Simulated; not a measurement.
# Ni4Zr2, PBEsol with spin-orbit coupling: a self-consistent calculation at fixed positions

Program: an electronic-structure code (development build), plane waves with its own PAW datasets. The cell matches entry 1539004 of the Crystallography Open Database, at 1.022 times its volume per atom.

## Input

Lengths are in Å, energies in eV and positions fractional. Keys for the starting density, mixing and convergence are left out.

```yaml
crystal:
  lattice:
    - [0.0, 3.48794562, 3.48794562]
    - [3.48794562, 0.0, 3.48794562]
    - [3.48794562, 3.48794562, 0.0]
  atoms:
    - { symbol: Ni, position: [0.625, 0.625, 0.625], spin: 2, spin_axis: [0.70711, 0.70711, 0.0] }
    - { symbol: Ni, position: [0.125, 0.625, 0.625], spin: 2, spin_axis: [0.70711, 0.70711, 0.0] }
    - { symbol: Ni, position: [0.625, 0.625, 0.125], spin: 2, spin_axis: [0.70711, 0.70711, 0.0] }
    - { symbol: Ni, position: [0.625, 0.125, 0.625], spin: 2, spin_axis: [0.70711, 0.70711, 0.0] }
    - { symbol: Zr, position: [0.0, 0.0, 0.0] }
    - { symbol: Zr, position: [0.25, 0.25, 0.25] }
kpoints:
  mp_grid: { grid: [5, 5, 5], shift: [0.0, 0.0, 0.0] }
magnetization:
  noncollinear: true
  spin_orbit: true
scf:
  occupations: { method: fermi_dirac, width: 0.0528 }
hamiltonian:
  pseudopotentials: { kind: paw_fr }
  xc: pbesol
basis:
  ecutwfc: 420
```

## Result

- Free energy: -31482.6852 eV per cell, -5247.1142 eV per atom (its zero depends on the PAW datasets)
- Energy extrapolated to zero smearing: -31482.6627 eV per cell
- Valence electrons: 96
- k-points at the start of the run: 27
- Spin: spinor wavefunctions, with every site's spin moment under 0.01 μB

Electrons near each atom are the smooth valence density's integral over a sphere (radii in Å: Ni 1.38, Zr 1.40). The spheres may overlap, only waves up to 11 Å⁻¹ are summed, and the values aren't ionic charges.

| Atom | Electrons |
|---|---|
| Ni 1 | 17.98 |
| Ni 2 | 17.98 |
| Ni 3 | 17.98 |
| Ni 4 | 17.98 |
| Zr 5 | 9.97 |
| Zr 6 | 9.97 |

Long-wave Fourier components of the smooth valence density, as its integral over the cell times exp(-iG·r), in electrons:

| h k l | d, Å | Re | Im |
|---|---|---|---|
| 0 1 0 | 4.027 | -13.8 | 13.8 |
| 1 0 0 | 4.027 | -13.8 | 13.8 |
| 1 1 1 | 4.027 | -13.8 | -13.8 |
| 0 0 1 | 4.027 | -13.8 | 13.8 |
| 1 2 1 | 2.466 | 9.00 | 0.00 |
| 2 1 1 | 2.466 | 9.00 | 0.00 |
| 0 1 -1 | 2.466 | 9.00 | 0.00 |
| 1 0 -1 | 2.466 | 9.00 | 0.00 |
| 1 1 2 | 2.466 | 9.00 | 0.00 |
| 1 -1 0 | 2.466 | 9.00 | 0.00 |
| 0 1 2 | 2.103 | 18.8 | 18.8 |
| 0 2 1 | 2.103 | 18.8 | 18.8 |
| 1 0 2 | 2.103 | 18.8 | 18.8 |
| 1 2 2 | 2.103 | 18.8 | -18.8 |

This state isn't known to be the ground state.
